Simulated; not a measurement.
# OsLi2, a composed functional: a self-consistent calculation at fixed positions

Program: an electronic-structure code (development build), plane waves with its own PAW datasets. The cell is a known structure type with other elements put in, at an estimated volume. It was generated, and needn't be a real material.

## Input

Lengths are in Å, energies in eV and positions fractional. Keys for the starting density, mixing and convergence are left out.

```yaml
crystal:
  lattice:
    - [0.0, 2.50342529, 2.50342529]
    - [2.50342529, 0.0, 2.50342529]
    - [2.50342529, 2.50342529, 0.0]
  atoms:
    - { symbol: Os, position: [0.0, 0.0, 0.0] }
    - { symbol: Li, position: [0.25, 0.25, 0.25] }
    - { symbol: Li, position: [0.75, 0.75, 0.75] }
kpoints:
  mp_grid: { grid: [6, 6, 6], shift: [0.0, 0.0, 0.0] }
magnetization:
  spin_polarized: false
scf:
  occupations: { method: fermi_dirac }
  lower_state_search: "off"
hamiltonian:
  pseudopotentials: { kind: paw }
  xc:
    exchange: { pbe: { weight: 1.0, kappa: 0.817, mu: 0.206 } }
    correlation: { pbe: { weight: 1.0, beta: 0.0441 } }
basis:
  ecutwfc: 420
```

## Result

- Free energy: -11784.8273 eV per cell, -3928.2758 eV per atom (its zero depends on the PAW datasets)
- Energy extrapolated to zero smearing: -11784.7934 eV per cell
- Valence electrons: 22
- k-points at the start of the run: 16
- Spin: not polarised

Electrons near each atom are the smooth valence density's integral over a sphere (radii in Å: Os 1.40, Li 1.40). The spheres may overlap, only waves up to 11 Å⁻¹ are summed, and the values aren't ionic charges.

| Atom | Electrons |
|---|---|
| Os 1 | 15.02 |
| Li 2 | 4.89 |
| Li 3 | 4.89 |

Long-wave Fourier components of the smooth valence density, as its integral over the cell times exp(-iG·r), in electrons:

| h k l | d, Å | Re | Im |
|---|---|---|---|
| 0 0 1 | 2.891 | 8.76 | 0.00 |
| 0 1 0 | 2.891 | 8.76 | 0.00 |
| 1 0 0 | 2.891 | 8.76 | 0.00 |
| 1 1 1 | 2.891 | 8.76 | 0.00 |
| 0 1 1 | 2.503 | 3.95 | 0.00 |
| 1 0 1 | 2.503 | 3.95 | 0.00 |
| 1 1 0 | 2.503 | 3.95 | 0.00 |
| 0 1 -1 | 1.770 | 6.76 | 0.00 |
| 1 0 -1 | 1.770 | 6.76 | 0.00 |
| 1 1 2 | 1.770 | 6.76 | 0.00 |
| 1 -1 0 | 1.770 | 6.76 | 0.00 |
| 1 2 1 | 1.770 | 6.76 | 0.00 |
| 2 1 1 | 1.770 | 6.76 | 0.00 |
| 0 1 2 | 1.510 | 2.60 | 0.00 |

This state isn't known to be the ground state.
